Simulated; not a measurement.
# La, a composed functional: a self-consistent calculation at fixed positions

Program: an electronic-structure code (development build), plane waves with its own PAW datasets. The cell is a known structure type with other elements put in, at an estimated volume. It was generated, and needn't be a real material.

## Input

Lengths are in Å, energies in eV and positions fractional. Keys for the starting density, mixing and convergence are left out.

```yaml
crystal:
  lattice:
    - [-2.073151, 2.073151, 2.073151]
    - [2.073151, -2.073151, 2.073151]
    - [2.073151, 2.073151, -2.073151]
  atoms:
    - { symbol: La, position: [0.0, 0.0, 0.0] }
kpoints:
  mp_grid: { grid: [6, 6, 6], shift: [0.5, 0.5, 0.5] }
magnetization:
  spin_polarized: false
scf:
  occupations: { method: fermi_dirac, width: 0.0343 }
  lower_state_search: "off"
hamiltonian:
  pseudopotentials: { kind: paw }
  xc: { exchange: r2scan, correlation: pbe }
basis:
  ecutwfc: 500
```

## Result

- Free energy: -6263.8080 eV per cell, -6263.8080 eV per atom (its zero depends on the PAW datasets)
- Energy extrapolated to zero smearing: -6263.8015 eV per cell
- Valence electrons: 11
- k-points at the start of the run: 14
- Spin: not polarised

Electrons near each atom are the smooth valence density's integral over a sphere (radii in Å: La 1.40). The spheres may overlap, only waves up to 11 Å⁻¹ are summed, and the values aren't ionic charges.

| Atom | Electrons |
|---|---|
| La 1 | 8.29 |

Long-wave Fourier components of the smooth valence density, as its integral over the cell times exp(-iG·r), in electrons:

| h k l | d, Å | Re | Im |
|---|---|---|---|
| 0 0 1 | 2.932 | 3.75 | 0.00 |
| 0 1 0 | 2.932 | 3.75 | 0.00 |
| 0 1 -1 | 2.932 | 3.75 | 0.00 |
| 1 0 0 | 2.932 | 3.75 | 0.00 |
| 1 0 -1 | 2.932 | 3.75 | 0.00 |
| 1 -1 0 | 2.932 | 3.75 | 0.00 |
| 1 1 -1 | 2.073 | 1.67 | 0.00 |
| 1 -1 1 | 2.073 | 1.67 | 0.00 |
| 1 -1 -1 | 2.073 | 1.67 | 0.00 |
| 0 1 1 | 1.693 | 0.52 | 0.00 |
| 0 1 -2 | 1.693 | 0.52 | 0.00 |
| 0 2 -1 | 1.693 | 0.52 | 0.00 |
| 1 0 1 | 1.693 | 0.52 | 0.00 |
| 1 0 -2 | 1.693 | 0.52 | 0.00 |

This state isn't known to be the ground state.
